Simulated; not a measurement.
# SZr, LDA: a self-consistent calculation at fixed positions

Program: an electronic-structure code (development build), plane waves with its own PAW datasets. The system is an isolated atom, molecule or cluster in a periodic box.

## Input

Lengths are in Å, energies in eV and positions fractional. Keys for the starting density, mixing and convergence are left out.

```yaml
crystal:
  lattice:
    - [12.022651, 0.0, 0.0]
    - [0.0, 11.601558, 0.0]
    - [0.0, 0.0, 12.40895]
  atoms:
    - { symbol: S, position: [0.065152, 0.240934, 0.353152] }
    - { symbol: Zr, position: [0.130195, 0.086034, 0.613755] }
kpoints:
  mp_grid: { grid: [1, 1, 1], shift: [0.0, 0.0, 0.0] }
magnetization:
  spin_polarized: false
scf:
  occupations: { method: fermi_dirac }
  lower_state_search: "off"
hamiltonian:
  pseudopotentials: { kind: paw }
  xc: lda
basis:
  ecutwfc: 420
```

## Result

- Free energy: -4936.9442 eV per cell, -2468.4721 eV per atom (its zero depends on the PAW datasets)
- Energy extrapolated to zero smearing: -4936.6612 eV per cell
- Valence electrons: 18
- k-points at the start of the run: 1
- Spin: not polarised

Electrons near each atom are the smooth valence density's integral over a sphere (radii in Å: S 1.32, Zr 1.40). The spheres may overlap, only waves up to 11 Å⁻¹ are summed, and the values aren't ionic charges.

| Atom | Electrons |
|---|---|
| S 1 | 4.80 |
| Zr 2 | 9.62 |

Long-wave Fourier components of the smooth valence density, as its integral over the cell times exp(-iG·r), in electrons:

| h k l | d, Å | Re | Im |
|---|---|---|---|
| 0 0 1 | 12.409 | -12.0 | 2.39 |
| 1 0 0 | 12.023 | 13.0 | -10.4 |
| 0 1 0 | 11.602 | 9.71 | -11.6 |
| 1 0 1 | 8.635 | -5.43 | 7.68 |
| 1 0 -1 | 8.635 | -11.7 | 6.61 |
| 0 1 1 | 8.475 | -7.91 | 13.0 |
| 0 1 -1 | 8.475 | -5.99 | 1.98 |
| 1 1 0 | 8.348 | 0.23 | -15.4 |
| 1 -1 0 | 8.348 | 12.5 | 2.21 |
| 1 1 1 | 6.927 | 1.88 | 13.1 |
| 1 1 -1 | 6.927 | -2.80 | 7.58 |
| 1 -1 1 | 6.927 | -3.18 | 3.44 |
| 1 -1 -1 | 6.927 | -14.1 | -5.13 |
| 0 0 2 | 6.205 | 0.09 | -4.53 |

This state isn't known to be the ground state.
